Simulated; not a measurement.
# CsSGd3, PBE: a self-consistent calculation at fixed positions

Program: an electronic-structure code (development build), plane waves with its own PAW datasets. The cell is a known structure type with other elements put in, then strained and with its atoms displaced. It was generated, and needn't be a real material.

## Input

Lengths are in Å, energies in eV and positions fractional. Keys for the starting density, mixing and convergence are left out.

```yaml
crystal:
  lattice:
    - [5.23002, 0.066768, -0.046306]
    - [0.066768, 5.27821, -0.042597]
    - [-0.046306, -0.042597, 5.379878]
  atoms:
    - { symbol: Cs, position: [0.964527, 0.02947, 0.999109] }
    - { symbol: S, position: [0.502005, 0.514038, 0.501343] }
    - { symbol: Gd, position: [0.053465, 0.514975, 0.535488] }
    - { symbol: Gd, position: [0.457845, 0.991469, 0.487556] }
    - { symbol: Gd, position: [0.485882, 0.5188, 0.982489] }
kpoints:
  mp_grid: { grid: [4, 4, 4], shift: [0.5, 0.5, 0.5] }
magnetization:
  spin_polarized: false
scf:
  occupations: { method: fermi_dirac }
  lower_state_search: "off"
hamiltonian:
  pseudopotentials: { kind: paw }
  xc: pbe
basis:
  ecutwfc: 420
```

## Result

- Free energy: -34549.4701 eV per cell, -6909.8940 eV per atom (its zero depends on the PAW datasets)
- Energy extrapolated to zero smearing: -34548.2745 eV per cell
- Valence electrons: 69
- k-points at the start of the run: 32
- Spin: not polarised

Electrons near each atom are the smooth valence density's integral over a sphere (radii in Å: Cs 1.40, S 1.32, Gd 1.40). The spheres may overlap, only waves up to 11 Å⁻¹ are summed, and the values aren't ionic charges.

| Atom | Electrons |
|---|---|
| Cs 1 | 6.72 |
| S 2 | 5.75 |
| Gd 3 | 16.10 |
| Gd 4 | 16.00 |
| Gd 5 | 15.97 |

Long-wave Fourier components of the smooth valence density, as its integral over the cell times exp(-iG·r), in electrons:

| h k l | d, Å | Re | Im |
|---|---|---|---|
| 0 0 1 | 5.379 | -13.1 | 3.85 |
| 0 1 0 | 5.276 | -13.3 | 3.24 |
| 1 0 0 | 5.228 | -13.7 | -8.68 |
| 0 1 -1 | 3.796 | -4.36 | 3.62 |
| 1 0 -1 | 3.782 | -4.79 | 5.00 |
| 1 1 0 | 3.761 | -2.77 | 0.77 |
| 0 1 1 | 3.737 | -5.09 | -6.54 |
| 1 0 1 | 3.717 | -3.18 | 9.15 |
| 1 -1 0 | 3.668 | -4.55 | 4.87 |
| 1 1 -1 | 3.117 | 32.2 | -0.84 |
| 1 1 1 | 3.049 | 29.3 | -1.08 |
| 1 -1 -1 | 3.032 | 31.8 | 3.08 |
| 1 -1 1 | 3.029 | 29.8 | 2.53 |
| 0 0 2 | 2.689 | 31.9 | -0.59 |

This state isn't known to be the ground state.
